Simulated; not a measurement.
# Cs2Ag6Se4, r2SCAN: a self-consistent calculation at fixed positions

Program: an electronic-structure code (development build), plane waves with its own PAW datasets. The cell is a known structure type with other elements put in, at an estimated volume, with no exact symmetry. It was generated, and needn't be a real material.

## Input

Lengths are in Å, energies in eV and positions fractional. Keys for the starting density, mixing and convergence are left out.

```yaml
crystal:
  lattice:
    - [-0.02556975, 4.30135755, -0.06238566]
    - [8.47101527, -2.1988763, 0.13794903]
    - [3.42674619, 0.09783192, -8.41401789]
  atoms:
    - { symbol: Cs, position: [0.083052, 0.239281, 0.94581] }
    - { symbol: Cs, position: [0.794174, 0.752303, 0.04507] }
    - { symbol: Ag, position: [0.595763, 0.208929, 0.354445] }
    - { symbol: Ag, position: [0.430387, 0.815741, 0.618774] }
    - { symbol: Se, position: [0.581714, 0.025169, 0.764764] }
    - { symbol: Se, position: [0.42473, 0.929508, 0.19397] }
    - { symbol: Ag, position: [0.062024, 0.15339, 0.645125] }
    - { symbol: Ag, position: [0.921297, 0.859626, 0.405778] }
    - { symbol: Se, position: [0.188614, 0.360019, 0.335235] }
    - { symbol: Se, position: [0.878745, 0.621168, 0.663452] }
    - { symbol: Ag, position: [0.721244, 0.362545, 0.537005] }
    - { symbol: Ag, position: [0.338765, 0.627553, 0.444089] }
kpoints:
  mp_grid: { grid: [4, 3, 2], shift: [0.5, 0.0, 0.0] }
magnetization:
  spin_polarized: false
scf:
  occupations: { method: cold, width: 0.0377 }
  lower_state_search: "off"
hamiltonian:
  pseudopotentials: { kind: paw }
  xc: r2scan
basis:
  ecutwfc: 500
```

## Result

- Free energy: -78910.8490 eV per cell, -6575.9041 eV per atom (its zero depends on the PAW datasets)
- Energy extrapolated to zero smearing: -78910.8490 eV per cell
- Valence electrons: 196
- k-points at the start of the run: 12
- Spin: not polarised

Electrons near each atom are the smooth valence density's integral over a sphere (radii in Å: Cs 1.40, Ag 1.40, Se 1.40). The spheres may overlap, only waves up to 11 Å⁻¹ are summed, and the values aren't ionic charges.

| Atom | Electrons |
|---|---|
| Cs 1 | 6.71 |
| Cs 2 | 6.74 |
| Ag 3 | 18.20 |
| Ag 4 | 18.20 |
| Se 5 | 15.48 |
| Se 6 | 15.07 |
| Ag 7 | 18.45 |
| Ag 8 | 18.14 |
| Se 9 | 15.20 |
| Se 10 | 15.14 |
| Ag 11 | 18.18 |
| Ag 12 | 18.09 |

Long-wave Fourier components of the smooth valence density, as the integral over the cell of the density times exp(-iG·r), in electrons:

| h k l | d, Å | Re | Im |
|---|---|---|---|
| 0 0 1 | 8.454 | -78.6 | 1.29 |
| 0 1 0 | 7.872 | 17.9 | 0.45 |
| 0 1 1 | 7.229 | 12.4 | 5.52 |
| 0 1 -1 | 4.931 | 19.2 | -5.12 |
| 0 1 2 | 4.467 | -9.52 | 1.01 |
| 0 0 2 | 4.227 | -2.72 | -3.84 |
| 0 2 1 | 4.205 | 52.9 | 2.65 |
| 1 -1 0 | 4.171 | -21.6 | 11.0 |
| 1 0 0 | 4.126 | -12.7 | 5.30 |
| 0 2 0 | 3.936 | -24.5 | 9.26 |
| 1 0 1 | 3.902 | -14.7 | 7.34 |
| 1 -1 -1 | 3.848 | 8.80 | 3.01 |
| 1 -1 1 | 3.641 | 4.34 | -3.72 |
| 0 2 2 | 3.614 | -29.9 | 3.91 |

This state isn't known to be the ground state.
